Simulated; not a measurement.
# ThSb, r2SCAN +U: a self-consistent calculation at fixed positions

Program: an electronic-structure code (development build), plane waves with its own PAW datasets. The cell is a known structure type with other elements put in, at an estimated volume. It was generated, and needn't be a real material.

## Input

Lengths are in Å, energies in eV and positions fractional. Keys for the starting density, mixing and convergence are left out.

```yaml
crystal:
  lattice:
    - [0.0, 3.126208, 3.126208]
    - [3.126208, 0.0, 3.126208]
    - [3.126208, 3.126208, 0.0]
  atoms:
    - { symbol: Th, position: [0.0, 0.0, 0.0] }
    - { symbol: Sb, position: [0.5, 0.5, 0.5] }
kpoints:
  mp_grid: { grid: [5, 5, 5], shift: [0.0, 0.0, 0.0] }
magnetization:
  spin_polarized: false
scf:
  occupations: { method: fermi_dirac }
  lower_state_search: "off"
hamiltonian:
  pseudopotentials: { kind: paw }
  xc: r2scan
  hubbard:
    projectors: all-electron-ortho-atomic
    sites: [{ species: Th, l: f, u_eff: 2.94 }]
basis:
  ecutwfc: 500
```

## Result

- Free energy: -19745.2120 eV per cell, -9872.6060 eV per atom (its zero depends on the PAW datasets)
- Energy extrapolated to zero smearing: -19745.1912 eV per cell
- Valence electrons: 27
- k-points at the start of the run: 10
- Spin: not polarised

Electrons near each atom are the smooth valence density's integral over a sphere (radii in Å: Th 1.40, Sb 1.40). The spheres may overlap, only waves up to 11 Å⁻¹ are summed, and the values aren't ionic charges.

| Atom | Electrons |
|---|---|
| Th 1 | 8.47 |
| Sb 2 | 13.45 |

Eigenvalues of the Hubbard occupation matrices (for one spin):

- Th 1 5f: 0.01 0.02 0.02 0.02 0.04 0.04 0.04

Long-wave Fourier components of the smooth valence density, as its integral over the cell times exp(-iG·r), in electrons:

| h k l | d, Å | Re | Im |
|---|---|---|---|
| 0 0 1 | 3.610 | -5.12 | 0.00 |
| 0 1 0 | 3.610 | -5.12 | 0.00 |
| 1 0 0 | 3.610 | -5.12 | 0.00 |
| 1 1 1 | 3.610 | -5.12 | 0.00 |
| 0 1 1 | 3.126 | 13.2 | 0.00 |
| 1 0 1 | 3.126 | 13.2 | 0.00 |
| 1 1 0 | 3.126 | 13.2 | 0.00 |
| 0 1 -1 | 2.211 | 8.14 | 0.00 |
| 1 0 -1 | 2.211 | 8.14 | 0.00 |
| 1 1 2 | 2.211 | 8.14 | 0.00 |
| 1 2 1 | 2.211 | 8.14 | 0.00 |
| 1 -1 0 | 2.211 | 8.14 | 0.00 |
| 2 1 1 | 2.211 | 8.14 | 0.00 |
| 0 1 2 | 1.885 | -4.63 | 0.00 |

This state isn't known to be the ground state.
